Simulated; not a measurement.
# P4Nb4Zr4, PBE: a self-consistent calculation at fixed positions

Program: an electronic-structure code (development build), plane waves with its own PAW datasets. The cell matches entry 1541205 of the Crystallography Open Database, at 0.977 times its volume per atom.

## Input

Lengths are in Å, energies in eV and positions fractional. Keys for the starting density, mixing and convergence are left out.

```yaml
crystal:
  lattice:
    - [6.832605, 0.0, 0.0]
    - [0.0, 3.542861, 0.0]
    - [0.0, 0.0, 8.272233]
  atoms:
    - { symbol: P, position: [0.2622, 0.25, 0.6426] }
    - { symbol: P, position: [0.2378, 0.75, 0.1426] }
    - { symbol: P, position: [0.7622, 0.25, 0.8574] }
    - { symbol: P, position: [0.7378, 0.75, 0.3574] }
    - { symbol: Nb, position: [0.13994, 0.25, 0.93965] }
    - { symbol: Nb, position: [0.36006, 0.75, 0.43965] }
    - { symbol: Nb, position: [0.63994, 0.25, 0.56035] }
    - { symbol: Nb, position: [0.86006, 0.75, 0.06035] }
    - { symbol: Zr, position: [0.0332, 0.25, 0.33141] }
    - { symbol: Zr, position: [0.4668, 0.75, 0.83141] }
    - { symbol: Zr, position: [0.5332, 0.25, 0.16859] }
    - { symbol: Zr, position: [0.9668, 0.75, 0.66859] }
kpoints:
  mp_grid: { grid: [3, 5, 2], shift: [0.5, 0.5, 0.0] }
magnetization:
  spin_polarized: false
scf:
  occupations: { method: fermi_dirac }
  lower_state_search: "off"
hamiltonian:
  pseudopotentials: { kind: paw }
  xc: pbe
basis:
  ecutwfc: 420
```

## Result

- Free energy: -37980.6021 eV per cell, -3165.0502 eV per atom (its zero depends on the PAW datasets)
- Energy extrapolated to zero smearing: -37980.5016 eV per cell
- Valence electrons: 120
- k-points at the start of the run: 12
- Spin: not polarised

Electrons near each atom are the smooth valence density's integral over a sphere (radii in Å: P 1.39, Nb 1.40, Zr 1.40). The spheres may overlap, only waves up to 11 Å⁻¹ are summed, and the values aren't ionic charges.

| Atom | Electrons |
|---|---|
| P 1 | 5.03 |
| P 2 | 5.03 |
| P 3 | 5.03 |
| P 4 | 5.03 |
| Nb 5 | 11.63 |
| Nb 6 | 11.63 |
| Nb 7 | 11.63 |
| Nb 8 | 11.63 |
| Zr 9 | 10.18 |
| Zr 10 | 10.18 |
| Zr 11 | 10.18 |
| Zr 12 | 10.18 |

Long-wave Fourier components of the smooth valence density, as its integral over the cell times exp(-iG·r), in electrons:

| h k l | d, Å | Re | Im |
|---|---|---|---|
| 1 0 1 | 5.268 | 7.39 | 0.00 |
| 1 0 -1 | 5.268 | 7.39 | 0.00 |
| 0 0 2 | 4.136 | 7.08 | 0.00 |
| 1 0 2 | 3.538 | 12.7 | 0.00 |
| 1 0 -2 | 3.538 | -12.7 | 0.00 |
| 2 0 0 | 3.416 | 10.2 | 0.00 |
| 0 1 1 | 3.257 | -5.12 | 0.00 |
| 0 1 -1 | 3.257 | 5.12 | 0.00 |
| 2 0 1 | 3.158 | 0.60 | 0.00 |
| 2 0 -1 | 3.158 | -0.60 | 0.00 |
| 1 1 1 | 2.940 | -12.5 | 0.00 |
| 1 1 -1 | 2.940 | -12.5 | 0.00 |
| 1 -1 1 | 2.940 | 12.5 | 0.00 |
| 1 -1 -1 | 2.940 | 12.5 | 0.00 |

This state isn't known to be the ground state.
